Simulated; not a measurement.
# LaCu2Si2, ωPBEh: a self-consistent calculation at fixed positions

Program: an electronic-structure code (development build), plane waves with its own PAW datasets. The cell is a known structure type with other elements put in, at an estimated volume. It was generated, and needn't be a real material.

## Input

Lengths are in Å, energies in eV and positions fractional. Keys for the starting density, mixing and convergence are left out.

```yaml
crystal:
  lattice:
    - [0.0, 4.07023365, 0.0]
    - [4.07023365, 0.0, 0.0]
    - [2.03511633, 2.03511633, -4.92864322]
  atoms:
    - { symbol: La, position: [0.0, 0.0, 0.0] }
    - { symbol: Cu, position: [0.75, 0.25, 0.5], spin: 1.0 }
    - { symbol: Cu, position: [0.25, 0.75, 0.5], spin: 1.0 }
    - { symbol: Si, position: [0.37939, 0.37939, 0.24122] }
    - { symbol: Si, position: [0.62061, 0.62061, 0.75878] }
kpoints:
  mp_grid: { grid: [3, 3, 2], shift: [0, 0, 0] }
magnetization:
  spin_polarized: true
scf:
  occupations: { method: fermi_dirac }
hamiltonian:
  pseudopotentials: { kind: paw }
  xc: wpbeh
basis:
  ecutwfc: 420
```

## Result

The hybrid ran on the mesh above. Its free energy and density were then corrected to a 5×5×4 mesh, by adding the change that a PBE run showed between the two meshes.

- Free energy: -20775.6930 eV per cell, -4155.1386 eV per atom (its zero depends on the PAW datasets)
- Valence electrons: 57
- k-points at the start of the run: 8
- Spin: collinear, with every site's spin moment under 0.01 μB

Electrons near each atom are the smooth valence density's integral over a sphere (radii in Å: La 1.40, Cu 1.40, Si 1.40). The spheres may overlap, only waves up to 11 Å⁻¹ are summed, and the values aren't ionic charges.

| Atom | Electrons |
|---|---|
| La 1 | 8.26 |
| Cu 2 | 18.84 |
| Cu 3 | 18.84 |
| Si 4 | 3.60 |
| Si 5 | 3.60 |

Long-wave Fourier components of the smooth valence density, as its integral over the cell times exp(-iG·r), in electrons:

| h k l | d, Å | Re | Im |
|---|---|---|---|
| 0 0 1 | 4.929 | -26.6 | 0.00 |
| 0 1 1 | 3.762 | 2.91 | 0.00 |
| 1 0 1 | 3.762 | 2.91 | 0.00 |
| 0 1 0 | 3.762 | 2.91 | 0.00 |
| 1 0 0 | 3.762 | 2.91 | 0.00 |
| 1 1 1 | 2.878 | -23.2 | 0.00 |
| 1 -1 0 | 2.878 | -23.2 | 0.00 |
| 0 1 2 | 2.557 | 3.65 | 0.00 |
| 0 1 -1 | 2.557 | 3.64 | 0.00 |
| 1 0 2 | 2.557 | 3.65 | 0.00 |
| 1 0 -1 | 2.557 | 3.64 | 0.00 |
| 1 1 2 | 2.485 | 29.2 | 0.00 |
| 1 -1 1 | 2.485 | 29.2 | 0.00 |
| 1 -1 -1 | 2.485 | 29.2 | 0.00 |

This state isn't known to be the ground state.
